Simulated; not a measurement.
# NiY2In4, r2SCAN: a self-consistent calculation at fixed positions

Program: an electronic-structure code (development build), plane waves with its own PAW datasets. The cell is a crystal's, with a point defect. It was generated, and needn't be a real material.

## Input

Lengths are in Å, energies in eV and positions fractional. Keys for the starting density, mixing and convergence are left out.

```yaml
crystal:
  lattice:
    - [4.134333, 0.00376, 0.019771]
    - [2.062627, -5.002389, -0.014647]
    - [-0.033447, -0.034373, -7.031545]
  atoms:
    - { symbol: Ni, position: [0.804258, 0.416445, 0.738852] }
    - { symbol: "Y", position: [0.02382, 0.856588, 0.71837] }
    - { symbol: "Y", position: [0.012615, 0.103162, 0.264833] }
    - { symbol: In, position: [0.34407, 0.309888, 0.985215] }
    - { symbol: In, position: [0.658738, 0.669189, 0.449626] }
    - { symbol: In, position: [0.632032, 0.728277, 0.04078] }
    - { symbol: In, position: [0.35508, 0.285327, 0.579615] }
kpoints:
  mp_grid: { grid: [5, 4, 3], shift: [0.5, 0.5, 0.5] }
magnetization:
  spin_polarized: false
scf:
  occupations: { method: methfessel_paxton, width: 0.2596 }
  lower_state_search: "off"
hamiltonian:
  pseudopotentials: { kind: paw }
  xc: r2scan
basis:
  ecutwfc: 500
```

## Result

- Free energy: -36013.5129 eV per cell, -5144.7876 eV per atom (its zero depends on the PAW datasets)
- Energy extrapolated to zero smearing: -36013.5102 eV per cell
- Valence electrons: 92
- k-points at the start of the run: 30
- Spin: not polarised

Electrons near each atom are the smooth valence density's integral over a sphere (radii in Å: Ni 1.38, Y 1.40, In 1.40). The spheres may overlap, only waves up to 11 Å⁻¹ are summed, and the values aren't ionic charges.

| Atom | Electrons |
|---|---|
| Ni 1 | 18.06 |
| Y 2 | 9.01 |
| Y 3 | 8.94 |
| In 4 | 11.68 |
| In 5 | 11.80 |
| In 6 | 11.67 |
| In 7 | 11.85 |

Long-wave Fourier components of the smooth valence density, as its integral over the cell times exp(-iG·r), in electrons:

| h k l | d, Å | Re | Im |
|---|---|---|---|
| 0 0 1 | 7.031 | -2.33 | 17.0 |
| 0 1 0 | 5.004 | -15.2 | -7.06 |
| 0 1 1 | 4.096 | 9.29 | -13.8 |
| 0 1 -1 | 4.058 | -7.20 | 14.5 |
| 1 0 0 | 3.823 | -3.50 | 12.3 |
| 1 1 0 | 3.819 | -8.46 | -15.2 |
| 0 0 2 | 3.515 | 1.26 | -8.16 |
| 1 0 -1 | 3.377 | 2.40 | -7.31 |
| 1 1 -1 | 3.363 | -1.65 | 0.41 |
| 1 1 1 | 3.349 | -4.17 | 4.63 |
| 1 0 1 | 3.341 | -9.02 | 2.15 |
| 0 1 2 | 2.890 | -6.32 | 7.33 |
| 0 1 -2 | 2.864 | 1.58 | 6.45 |
| 1 0 -2 | 2.604 | -22.2 | -11.7 |

This state isn't known to be the ground state.
